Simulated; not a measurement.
# V2C2Cl4, a composed functional: a self-consistent calculation at fixed positions

Program: an electronic-structure code (development build), plane waves with its own PAW datasets. The cell is a known structure type with other elements put in, at an estimated volume. It was generated, and needn't be a real material.

## Input

Lengths are in Å, energies in eV and positions fractional. Keys for the starting density, mixing and convergence are left out.

```yaml
crystal:
  lattice:
    - [4.26458835, 0.0, 0.0]
    - [-4.26458937, 7.38650099, 0.0]
    - [-2.13229468, 1.2310835, 6.07283855]
  atoms:
    - { symbol: V, position: [0.0, 0.0, 0.0001] }
    - { symbol: V, position: [0.0, 0.5, 0.0001] }
    - { symbol: C, position: [0.5, 0.25, 0.5] }
    - { symbol: C, position: [0.5, 0.75, 0.5] }
    - { symbol: Cl, position: [0.5855, 0.20725, 0.7565] }
    - { symbol: Cl, position: [0.5855, 0.70725, 0.7565] }
    - { symbol: Cl, position: [0.4145, 0.29275, 0.2435] }
    - { symbol: Cl, position: [0.4145, 0.79275, 0.2435] }
  symmetry: { detect: false, time_reversal: true }
kpoints:
  mp_grid: { grid: [5, 3, 3], shift: [0.0, 0.5, 0.0] }
magnetization:
  spin_polarized: true
scf:
  occupations: { method: fermi_dirac }
  lower_state_search: "off"
hamiltonian:
  pseudopotentials: { kind: paw }
  xc:
    exchange: { pbe: { weight: 1.0, kappa: 0.56, mu: 0.1503 } }
    correlation: { pbe: 1.0 }
basis:
  ecutwfc: 420
```

## Result

- Free energy: -10505.3250 eV per cell, -1313.1656 eV per atom (its zero depends on the PAW datasets)
- Energy extrapolated to zero smearing: -10505.2322 eV per cell
- Valence electrons: 62
- k-points at the start of the run: 23
- Spin: collinear
- Total spin moment of the cell: about 0.0 μB

Electrons near each atom are the smooth valence density's integral over a sphere (radii in Å: V 1.40, C 1.06, Cl 1.28). The spheres may overlap, only waves up to 11 Å⁻¹ are summed, and the values aren't ionic charges. The spin moments are the program's own, from other spheres that don't overlap.

| Atom | Electrons | Spin moment, μB |
|---|---|---|
| V 1 | 11.69 | -3.07 |
| V 2 | 11.69 | 3.07 |
| C 3 | 4.51 | 0.00 |
| C 4 | 4.51 | 0.00 |
| Cl 5 | 6.63 | 0.01 |
| Cl 6 | 6.63 | -0.01 |
| Cl 7 | 6.63 | -0.01 |
| Cl 8 | 6.63 | 0.01 |

Long-wave Fourier components of the smooth valence density, as its integral over the cell times exp(-iG·r), in electrons:

| h k l | d, Å | Re | Im |
|---|---|---|---|
| 0 0 1 | 6.073 | 16.7 | -0.01 |
| 0 2 0 | 3.620 | -1.18 | 0.00 |
| 1 -2 -1 | 3.620 | -1.18 | 0.01 |
| 1 0 0 | 3.620 | -1.18 | 0.00 |
| 0 2 1 | 3.423 | 31.0 | -0.01 |
| 1 -2 0 | 3.423 | 31.0 | 0.00 |
| 1 0 -1 | 3.423 | 31.0 | 0.01 |
| 0 0 2 | 3.036 | 8.18 | -0.02 |
| 0 2 -1 | 2.869 | 13.9 | 0.01 |
| 1 -2 -2 | 2.869 | 13.9 | 0.02 |
| 1 0 1 | 2.869 | 13.8 | -0.01 |
| 0 2 2 | 2.594 | 20.8 | -0.02 |
| 1 -2 1 | 2.594 | 20.8 | -0.01 |
| 1 0 -2 | 2.594 | 20.8 | 0.02 |

This state isn't known to be the ground state.
